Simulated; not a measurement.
# Ag2Fe2Se4, PBE with spin-orbit coupling: a self-consistent calculation at fixed positions

Program: an electronic-structure code (development build), plane waves with its own PAW datasets. The cell is a known structure type with other elements put in, then strained and with its atoms displaced. It was generated, and needn't be a real material.

## Input

Lengths are in Å, energies in eV and positions fractional. Keys for the starting density, mixing and convergence are left out.

```yaml
crystal:
  lattice:
    - [-0.011693, 5.553006, -0.104286]
    - [5.634338, -0.011693, 0.015471]
    - [2.795889, 2.87469, -5.610233]
  atoms:
    - { symbol: Ag, position: [0.930738, 0.989554, 0.01478] }
    - { symbol: Ag, position: [0.71978, 0.21508, 0.529974] }
    - { symbol: Fe, position: [0.469961, 0.473439, 0.017623] }
    - { symbol: Fe, position: [0.177522, 0.769277, 0.544265] }
    - { symbol: Se, position: [0.38005, 0.441659, 0.710306] }
    - { symbol: Se, position: [0.613238, 0.122234, 0.258722] }
    - { symbol: Se, position: [0.875739, 0.899486, 0.760981] }
    - { symbol: Se, position: [0.212247, 0.643445, 0.238751] }
kpoints:
  mp_grid: { grid: [4, 4, 3], shift: [0.5, 0.5, 0.5] }
magnetization:
  noncollinear: true
  spin_orbit: true
scf:
  occupations: { method: fermi_dirac }
hamiltonian:
  pseudopotentials: { kind: paw_fr }
  xc: pbe
basis:
  ecutwfc: 420
```

## Result

- Free energy: -46020.9165 eV per cell, -5752.6146 eV per atom (its zero depends on the PAW datasets)
- Energy extrapolated to zero smearing: -46020.7654 eV per cell
- Valence electrons: 134
- k-points at the start of the run: 24
- Spin: spinor wavefunctions, with every site's spin moment under 0.01 μB

Electrons near each atom are the smooth valence density's integral over a sphere (radii in Å: Ag 1.40, Fe 1.40, Se 1.40). The spheres may overlap, only waves up to 11 Å⁻¹ are summed, and the values aren't ionic charges.

| Atom | Electrons |
|---|---|
| Ag 1 | 18.50 |
| Ag 2 | 18.29 |
| Fe 3 | 15.70 |
| Fe 4 | 15.96 |
| Se 5 | 15.11 |
| Se 6 | 15.34 |
| Se 7 | 15.78 |
| Se 8 | 15.14 |

Long-wave Fourier components of the smooth valence density, as its integral over the cell times exp(-iG·r), in electrons:

| h k l | d, Å | Re | Im |
|---|---|---|---|
| 0 0 1 | 5.563 | -1.62 | 3.51 |
| 1 0 1 | 5.042 | -2.06 | 10.7 |
| 0 1 0 | 5.037 | 7.15 | 1.26 |
| 0 1 1 | 5.016 | -3.07 | 2.40 |
| 1 0 0 | 4.894 | -3.41 | 3.33 |
| 1 -1 0 | 3.962 | 1.19 | 10.2 |
| 1 1 1 | 3.946 | -2.82 | 3.83 |
| 1 -1 1 | 3.275 | 45.5 | 46.0 |
| 1 1 2 | 3.254 | 40.7 | -40.1 |
| 1 1 0 | 3.184 | 58.3 | 60.9 |
| 1 -1 -1 | 3.182 | 43.9 | -24.7 |
| 1 0 2 | 3.138 | 0.20 | 10.9 |
| 0 1 -1 | 3.105 | 2.20 | 3.82 |
| 0 1 2 | 3.090 | 4.89 | -0.49 |

A later search on this cell and these settings reached a state 170 meV per atom lower, so the state above isn't the ground state.
